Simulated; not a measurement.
# Pb2F2Te2, r2SCAN: a self-consistent calculation at fixed positions

Program: an electronic-structure code (development build), plane waves with its own PAW datasets. The cell is a known structure type with other elements put in, at an estimated volume. It was generated, and needn't be a real material.

## Input

Lengths are in Å, energies in eV and positions fractional. Keys for the starting density, mixing and convergence are left out.

```yaml
crystal:
  lattice:
    - [4.275108, 0.0, 0.0]
    - [0.0, 4.275108, 0.0]
    - [0.0, 0.0, 7.523658]
  atoms:
    - { symbol: Pb, position: [0.25, 0.25, 0.2055] }
    - { symbol: Pb, position: [0.75, 0.75, 0.7945] }
    - { symbol: F, position: [0.75, 0.25, 0.0] }
    - { symbol: F, position: [0.25, 0.75, 0.0] }
    - { symbol: Te, position: [0.25, 0.25, 0.6485] }
    - { symbol: Te, position: [0.75, 0.75, 0.3515] }
kpoints:
  mp_grid: { grid: [4, 4, 3], shift: [0.0, 0.0, 0.5] }
magnetization:
  spin_polarized: false
scf:
  occupations: { method: fermi_dirac }
  lower_state_search: "off"
hamiltonian:
  pseudopotentials: { kind: paw }
  xc: r2scan
basis:
  ecutwfc: 500
```

## Result

- Free energy: -39451.8774 eV per cell, -6575.3129 eV per atom (its zero depends on the PAW datasets)
- Energy extrapolated to zero smearing: -39451.8210 eV per cell
- Valence electrons: 74
- k-points at the start of the run: 12
- Spin: not polarised

Electrons near each atom are the smooth valence density's integral over a sphere (radii in Å: Pb 1.40, F 0.96, Te 1.40). The spheres may overlap, only waves up to 11 Å⁻¹ are summed, and the values aren't ionic charges.

| Atom | Electrons |
|---|---|
| Pb 1 | 11.79 |
| Pb 2 | 11.79 |
| F 3 | 6.69 |
| F 4 | 6.69 |
| Te 5 | 14.03 |
| Te 6 | 14.03 |

Long-wave Fourier components of the smooth valence density, as its integral over the cell times exp(-iG·r), in electrons:

| h k l | d, Å | Re | Im |
|---|---|---|---|
| 0 0 1 | 7.524 | 3.14 | 0.00 |
| 0 0 2 | 3.762 | -9.70 | 0.00 |
| 0 1 1 | 3.717 | 0.50 | 0.00 |
| 0 1 -1 | 3.717 | -0.50 | 0.00 |
| 1 0 1 | 3.717 | 0.50 | 0.00 |
| 1 0 -1 | 3.717 | -0.50 | 0.00 |
| 1 1 0 | 3.023 | -22.7 | 0.00 |
| 1 -1 0 | 3.023 | 22.7 | 0.00 |
| 0 1 2 | 2.824 | -24.3 | 0.00 |
| 0 1 -2 | 2.824 | 24.3 | 0.00 |
| 1 0 2 | 2.824 | -24.3 | 0.00 |
| 1 0 -2 | 2.824 | 24.3 | 0.00 |
| 1 1 1 | 2.805 | 17.3 | 0.00 |
| 1 1 -1 | 2.805 | 17.3 | 0.00 |

This state isn't known to be the ground state.
